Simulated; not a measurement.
# Y3S3Hg2F4, r2SCAN: a self-consistent calculation at fixed positions

Program: an electronic-structure code (development build), plane waves with its own PAW datasets. The cell is a stack of two films. It was generated, and needn't be a real material.

## Input

Lengths are in Å, energies in eV and positions fractional. Keys for the starting density, mixing and convergence are left out.

```yaml
crystal:
  lattice:
    - [3.877472, -0.072871, -0.059644]
    - [1.875628, 3.407968, -0.060154]
    - [-0.251966, -0.147958, 16.579794]
  atoms:
    - { symbol: "Y", position: [0.576259, 0.578444, 0.035971] }
    - { symbol: "Y", position: [0.963735, 0.914978, 0.242707] }
    - { symbol: "Y", position: [0.279291, 0.164885, 0.426929] }
    - { symbol: S, position: [0.310331, 0.212049, 0.154567] }
    - { symbol: S, position: [0.528585, 0.643352, 0.336813] }
    - { symbol: S, position: [0.933153, 0.862127, 0.536944] }
    - { symbol: Hg, position: [0.790907, 0.408758, 0.684354] }
    - { symbol: Hg, position: [0.088834, 0.750676, 0.867921] }
    - { symbol: F, position: [0.168256, 0.775639, 0.734424] }
    - { symbol: F, position: [0.399486, 0.09641, 0.899513] }
    - { symbol: F, position: [0.506365, 0.100965, 0.642832] }
    - { symbol: F, position: [0.772735, 0.434636, 0.81183] }
kpoints:
  mp_grid: { grid: [5, 5, 1], shift: [0.5, 0.5, 0.5] }
magnetization:
  spin_polarized: false
scf:
  occupations: { method: fermi_dirac }
  lower_state_search: "off"
hamiltonian:
  pseudopotentials: { kind: paw }
  xc: r2scan
basis:
  ecutwfc: 500
```

## Result

- Free energy: -45197.9775 eV per cell, -3766.4981 eV per atom (its zero depends on the PAW datasets)
- Energy extrapolated to zero smearing: -45197.9251 eV per cell
- Valence electrons: 119
- k-points at the start of the run: 13
- Spin: not polarised

Electrons near each atom are the smooth valence density's integral over a sphere (radii in Å: Y 1.40, S 1.32, Hg 1.40, F 0.96). The spheres may overlap, only waves up to 11 Å⁻¹ are summed, and the values aren't ionic charges.

| Atom | Electrons |
|---|---|
| Y 1 | 8.67 |
| Y 2 | 9.03 |
| Y 3 | 8.96 |
| S 4 | 5.49 |
| S 5 | 5.70 |
| S 6 | 5.19 |
| Hg 7 | 18.47 |
| Hg 8 | 18.47 |
| F 9 | 6.72 |
| F 10 | 6.69 |
| F 11 | 6.72 |
| F 12 | 6.74 |

Long-wave Fourier components of the smooth valence density, as its integral over the cell times exp(-iG·r), in electrons:

| h k l | d, Å | Re | Im |
|---|---|---|---|
| 0 0 1 | 16.572 | 4.44 | 29.3 |
| 0 0 2 | 8.286 | -19.9 | 8.02 |
| 0 0 3 | 5.524 | 2.31 | 1.54 |
| 0 0 4 | 4.143 | -14.3 | 13.9 |
| 0 1 0 | 3.442 | -2.39 | 5.77 |
| 1 0 0 | 3.432 | 6.53 | 0.40 |
| 0 1 -1 | 3.383 | -2.79 | 24.1 |
| 1 0 -1 | 3.373 | 8.86 | -13.9 |
| 0 1 1 | 3.358 | -6.18 | 0.48 |
| 1 0 1 | 3.348 | -7.20 | 2.48 |
| 1 1 0 | 3.323 | 9.40 | -3.50 |
| 0 0 5 | 3.314 | -15.5 | -27.0 |
| 1 1 -1 | 3.281 | 3.12 | -3.40 |
| 1 1 1 | 3.236 | 9.40 | 12.3 |

This state isn't known to be the ground state.
